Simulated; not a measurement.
# Cs2F2Bi2S4, r2SCAN: a self-consistent calculation at fixed positions

Program: an electronic-structure code (development build), plane waves with its own PAW datasets. The cell is a known structure type with other elements put in, at an estimated volume. It was generated, and needn't be a real material.

## Input

Lengths are in Å, energies in eV and positions fractional. Keys for the starting density, mixing and convergence are left out.

```yaml
crystal:
  lattice:
    - [4.204116, 0.0, 0.0]
    - [0.0, 4.204116, 0.0]
    - [0.0, 0.0, 14.237721]
  atoms:
    - { symbol: Cs, position: [0.25, 0.25, 0.1025] }
    - { symbol: Cs, position: [0.75, 0.75, 0.8975] }
    - { symbol: F, position: [0.75, 0.25, 0.0] }
    - { symbol: F, position: [0.25, 0.75, 0.0] }
    - { symbol: Bi, position: [0.25, 0.25, 0.6286] }
    - { symbol: Bi, position: [0.75, 0.75, 0.3714] }
    - { symbol: S, position: [0.25, 0.25, 0.379] }
    - { symbol: S, position: [0.75, 0.75, 0.621] }
    - { symbol: S, position: [0.25, 0.25, 0.811] }
    - { symbol: S, position: [0.75, 0.75, 0.189] }
kpoints:
  mp_grid: { grid: [4, 4, 2], shift: [0.0, 0.0, 0.5] }
magnetization:
  spin_polarized: false
scf:
  occupations: { method: fermi_dirac }
  lower_state_search: "off"
hamiltonian:
  pseudopotentials: { kind: paw }
  xc: r2scan
basis:
  ecutwfc: 500
```

## Result

- Free energy: -41438.3324 eV per cell, -4143.8332 eV per atom (its zero depends on the PAW datasets)
- Energy extrapolated to zero smearing: -41438.1681 eV per cell
- Valence electrons: 86
- k-points at the start of the run: 6
- Spin: not polarised

Electrons near each atom are the smooth valence density's integral over a sphere (radii in Å: Cs 1.40, F 0.96, Bi 1.40, S 1.32). The spheres may overlap, only waves up to 11 Å⁻¹ are summed, and the values aren't ionic charges.

| Atom | Electrons |
|---|---|
| Cs 1 | 6.76 |
| Cs 2 | 6.76 |
| F 3 | 6.71 |
| F 4 | 6.71 |
| Bi 5 | 12.55 |
| Bi 6 | 12.55 |
| S 7 | 5.17 |
| S 8 | 5.17 |
| S 9 | 5.08 |
| S 10 | 5.08 |

Long-wave Fourier components of the smooth valence density, as its integral over the cell times exp(-iG·r), in electrons:

| h k l | d, Å | Re | Im |
|---|---|---|---|
| 0 0 1 | 14.238 | 3.60 | 0.00 |
| 0 0 2 | 7.119 | 9.48 | 0.00 |
| 0 0 3 | 4.746 | 23.2 | 0.00 |
| 0 1 1 | 4.032 | 10.4 | 0.00 |
| 0 1 -1 | 4.032 | -10.4 | 0.00 |
| 1 0 1 | 4.032 | 10.4 | 0.00 |
| 1 0 -1 | 4.032 | -10.4 | 0.00 |
| 0 1 2 | 3.620 | -15.0 | 0.00 |
| 0 1 -2 | 3.620 | 15.0 | 0.00 |
| 1 0 2 | 3.620 | -15.0 | 0.00 |
| 1 0 -2 | 3.620 | 15.0 | 0.00 |
| 0 0 4 | 3.559 | -19.1 | 0.00 |
| 0 1 3 | 3.147 | -1.99 | 0.00 |
| 0 1 -3 | 3.147 | 1.99 | 0.00 |

This state isn't known to be the ground state.
